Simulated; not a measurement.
# Sb4Ag2Nd2, r2SCAN +U: a self-consistent calculation at fixed positions

Program: an electronic-structure code (development build), plane waves with its own PAW datasets. The cell is a known structure type with other elements put in, at an estimated volume. It was generated, and needn't be a real material.

## Input

Lengths are in Å, energies in eV and positions fractional. Keys for the starting density, mixing and convergence are left out.

```yaml
crystal:
  lattice:
    - [4.19271656, 0.0, 0.0]
    - [0.0, 4.23399496, 0.0]
    - [0.0, 0.0, 10.9739419]
  atoms:
    - { symbol: Sb, position: [0.25, 0.25, 0.1793] }
    - { symbol: Sb, position: [0.75, 0.75, 0.8207] }
    - { symbol: Ag, position: [0.25, 0.75, 0.0001] }
    - { symbol: Ag, position: [0.75, 0.25, 0.9999] }
    - { symbol: Nd, position: [0.25, 0.25, 0.7301], spin: 3.0 }
    - { symbol: Nd, position: [0.75, 0.75, 0.2699], spin: -3.0 }
    - { symbol: Sb, position: [0.25, 0.75, 0.4955] }
    - { symbol: Sb, position: [0.75, 0.25, 0.5045] }
kpoints:
  mp_grid: { grid: [4, 4, 2], shift: [0.5, 0.0, 0.0] }
magnetization:
  spin_polarized: true
scf:
  occupations: { method: fermi_dirac }
hamiltonian:
  pseudopotentials: { kind: paw }
  xc: r2scan
  hubbard:
    projectors: all-electron-ortho-atomic
    sites: [{ species: Nd, l: f, u_eff: 6.04 }]
basis:
  ecutwfc: 500
```

## Result

- Free energy: -55900.0050 eV per cell, -6987.5006 eV per atom (its zero depends on the PAW datasets)
- Energy extrapolated to zero smearing: -55899.9710 eV per cell
- Valence electrons: 126
- k-points at the start of the run: 16 (the crystal's symmetry wasn't imposed)
- Spin: collinear
- Total spin moment of the cell: about 0.0 μB

Electrons near each atom are the smooth valence density's integral over a sphere (radii in Å: Sb 1.40, Ag 1.40, Nd 1.40). The spheres may overlap, only waves up to 11 Å⁻¹ are summed, and the values aren't ionic charges. The spin moments are the program's own, from other spheres that don't overlap.

| Atom | Electrons | Spin moment, μB |
|---|---|---|
| Sb 1 | 13.30 | 0.02 |
| Sb 2 | 13.30 | -0.02 |
| Ag 3 | 18.10 | 0.00 |
| Ag 4 | 18.10 | 0.00 |
| Nd 5 | 11.48 | 3.06 |
| Nd 6 | 11.48 | -3.06 |
| Sb 7 | 13.22 | 0.00 |
| Sb 8 | 13.22 | 0.00 |

Long-wave Fourier components of the smooth valence density, as its integral over the cell times exp(-iG·r), in electrons:

| h k l | d, Å | Re | Im |
|---|---|---|---|
| 0 0 1 | 10.974 | 17.2 | 0.00 |
| 0 0 2 | 5.487 | 21.6 | 0.00 |
| 0 1 1 | 3.950 | -1.91 | 0.00 |
| 0 1 -1 | 3.950 | 1.91 | 0.00 |
| 1 0 1 | 3.917 | -3.17 | 0.00 |
| 1 0 -1 | 3.917 | 3.17 | 0.00 |
| 0 0 3 | 3.658 | -5.91 | 0.00 |
| 0 1 2 | 3.352 | -19.8 | 0.00 |
| 0 1 -2 | 3.352 | 19.8 | 0.00 |
| 1 0 2 | 3.332 | -17.6 | 0.00 |
| 1 0 -2 | 3.332 | 17.6 | 0.00 |
| 1 1 0 | 2.979 | 12.5 | -0.01 |
| 1 -1 0 | 2.979 | -12.5 | 0.00 |
| 1 1 1 | 2.875 | 1.48 | 0.00 |

This state isn't known to be the ground state. An open f shell has many self-consistent states, and a run often ends in a higher one.
